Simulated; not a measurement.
# BiAl2Si2, a composed functional: a self-consistent calculation at fixed positions

Program: an electronic-structure code (development build), plane waves with its own PAW datasets. The cell is a known structure type with other elements put in, then strained and with its atoms displaced. It was generated, and needn't be a real material.

## Input

Lengths are in Å, energies in eV and positions fractional. Keys for the starting density, mixing and convergence are left out.

```yaml
crystal:
  lattice:
    - [2.171166, 3.780027, 0.064849]
    - [-2.136251, 3.759868, 0.015988]
    - [0.08453, 0.080742, 7.598521]
  atoms:
    - { symbol: Bi, position: [0.00865, 0.98929, 0.98637] }
    - { symbol: Al, position: [0.371861, 0.318791, 0.631893] }
    - { symbol: Al, position: [0.651797, 0.682242, 0.370599] }
    - { symbol: Si, position: [0.352007, 0.331233, 0.271434] }
    - { symbol: Si, position: [0.663336, 0.669664, 0.72431] }
kpoints:
  mp_grid: { grid: [5, 5, 3], shift: [0.0, 0.5, 0.5] }
magnetization:
  spin_polarized: false
scf:
  occupations: { method: gaussian, width: 0.0375 }
  lower_state_search: "off"
hamiltonian:
  pseudopotentials: { kind: paw }
  xc: { exchange: r2scan, correlation: pbesol }
basis:
  ecutwfc: 500
```

## Result

- Free energy: -14791.6547 eV per cell, -2958.3309 eV per atom (its zero depends on the PAW datasets)
- Energy extrapolated to zero smearing: -14791.6539 eV per cell
- Valence electrons: 29
- k-points at the start of the run: 38
- Spin: not polarised

Electrons near each atom are the smooth valence density's integral over a sphere (radii in Å: Bi 1.40, Al 1.40, Si 1.40). The spheres may overlap, only waves up to 11 Å⁻¹ are summed, and the values aren't ionic charges.

| Atom | Electrons |
|---|---|
| Bi 1 | 12.62 |
| Al 2 | 1.93 |
| Al 3 | 1.93 |
| Si 4 | 3.21 |
| Si 5 | 3.26 |

Long-wave Fourier components of the smooth valence density, as its integral over the cell times exp(-iG·r), in electrons:

| h k l | d, Å | Re | Im |
|---|---|---|---|
| 0 0 1 | 7.596 | 9.13 | 1.13 |
| 0 0 2 | 3.798 | 5.89 | 1.58 |
| 1 1 0 | 3.769 | 7.12 | 0.27 |
| 1 0 0 | 3.754 | 6.31 | -0.33 |
| 0 1 0 | 3.725 | 7.01 | 0.66 |
| 1 0 1 | 3.406 | 8.18 | 0.23 |
| 1 1 1 | 3.405 | 11.2 | 0.81 |
| 0 1 -1 | 3.356 | 11.0 | -0.21 |
| 1 1 -1 | 3.348 | 7.73 | -0.58 |
| 0 1 1 | 3.333 | 7.68 | 1.30 |
| 1 0 -1 | 3.326 | 11.1 | -1.35 |
| 1 0 2 | 2.711 | 7.77 | 0.83 |
| 1 1 2 | 2.704 | 7.44 | 1.25 |
| 0 1 -2 | 2.671 | 7.42 | -0.74 |

This state isn't known to be the ground state.
